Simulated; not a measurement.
# Fe2Rb2Se4, r2SCAN: a self-consistent calculation at fixed positions

Program: an electronic-structure code (development build), plane waves with its own PAW datasets. The cell is a known structure type with other elements put in, then strained and with its atoms displaced. It was generated, and needn't be a real material.

## Input

Lengths are in Å, energies in eV and positions fractional. Keys for the starting density, mixing and convergence are left out.

```yaml
crystal:
  lattice:
    - [3.613758, 6.056999, -0.064622]
    - [3.756765, -6.145086, 0.044151]
    - [2.093175, 0.021928, -5.340651]
  atoms:
    - { symbol: Fe, position: [0.990948, 0.962083, 0.783313] }
    - { symbol: Fe, position: [0.002296, 0.953353, 0.253022] }
    - { symbol: Rb, position: [0.318066, 0.633592, 0.806219] }
    - { symbol: Rb, position: [0.655028, 0.368813, 0.262182] }
    - { symbol: Se, position: [0.318294, 0.077519, 0.916115] }
    - { symbol: Se, position: [0.967638, 0.702692, 0.606252] }
    - { symbol: Se, position: [0.70085, 0.887176, 0.125415] }
    - { symbol: Se, position: [0.122306, 0.334524, 0.396499] }
kpoints:
  mp_grid: { grid: [3, 3, 4], shift: [0.5, 0.0, 0.5] }
magnetization:
  spin_polarized: false
scf:
  occupations: { method: fermi_dirac }
  lower_state_search: "off"
hamiltonian:
  pseudopotentials: { kind: paw }
  xc: r2scan
basis:
  ecutwfc: 500
```

## Result

- Free energy: -37443.2858 eV per cell, -4680.4107 eV per atom (its zero depends on the PAW datasets)
- Energy extrapolated to zero smearing: -37443.1418 eV per cell
- Valence electrons: 114
- k-points at the start of the run: 18
- Spin: not polarised

Electrons near each atom are the smooth valence density's integral over a sphere (radii in Å: Fe 1.40, Rb 1.40, Se 1.40). The spheres may overlap, only waves up to 11 Å⁻¹ are summed, and the values aren't ionic charges.

| Atom | Electrons |
|---|---|
| Fe 1 | 15.70 |
| Fe 2 | 15.72 |
| Rb 3 | 7.48 |
| Rb 4 | 7.46 |
| Se 5 | 15.07 |
| Se 6 | 15.13 |
| Se 7 | 15.11 |
| Se 8 | 14.86 |

Long-wave Fourier components of the smooth valence density, as the integral over the cell of the density times exp(-iG·r), in electrons:

| h k l | d, Å | Re | Im |
|---|---|---|---|
| 1 -1 0 | 6.099 | 32.3 | -8.82 |
| 0 1 0 | 6.049 | 30.5 | 11.6 |
| 1 0 0 | 5.903 | 36.1 | -6.51 |
| 0 0 1 | 5.334 | 4.27 | -3.43 |
| 0 1 1 | 4.828 | 13.8 | 3.25 |
| 1 0 1 | 4.812 | -6.53 | 4.72 |
| 1 -1 1 | 4.051 | 22.7 | -7.38 |
| 1 -1 -1 | 3.980 | -13.7 | 5.53 |
| 1 -2 0 | 3.541 | 24.8 | -15.0 |
| 1 1 1 | 3.534 | -0.75 | -1.17 |
| 0 1 -1 | 3.491 | 35.8 | 1.46 |
| 2 -1 0 | 3.454 | 21.5 | -3.76 |
| 1 0 -1 | 3.440 | -35.1 | -1.04 |
| 1 1 0 | 3.426 | -3.53 | 13.8 |

This state isn't known to be the ground state. Spin polarisation was switched off, and a magnetic state may lie much lower.
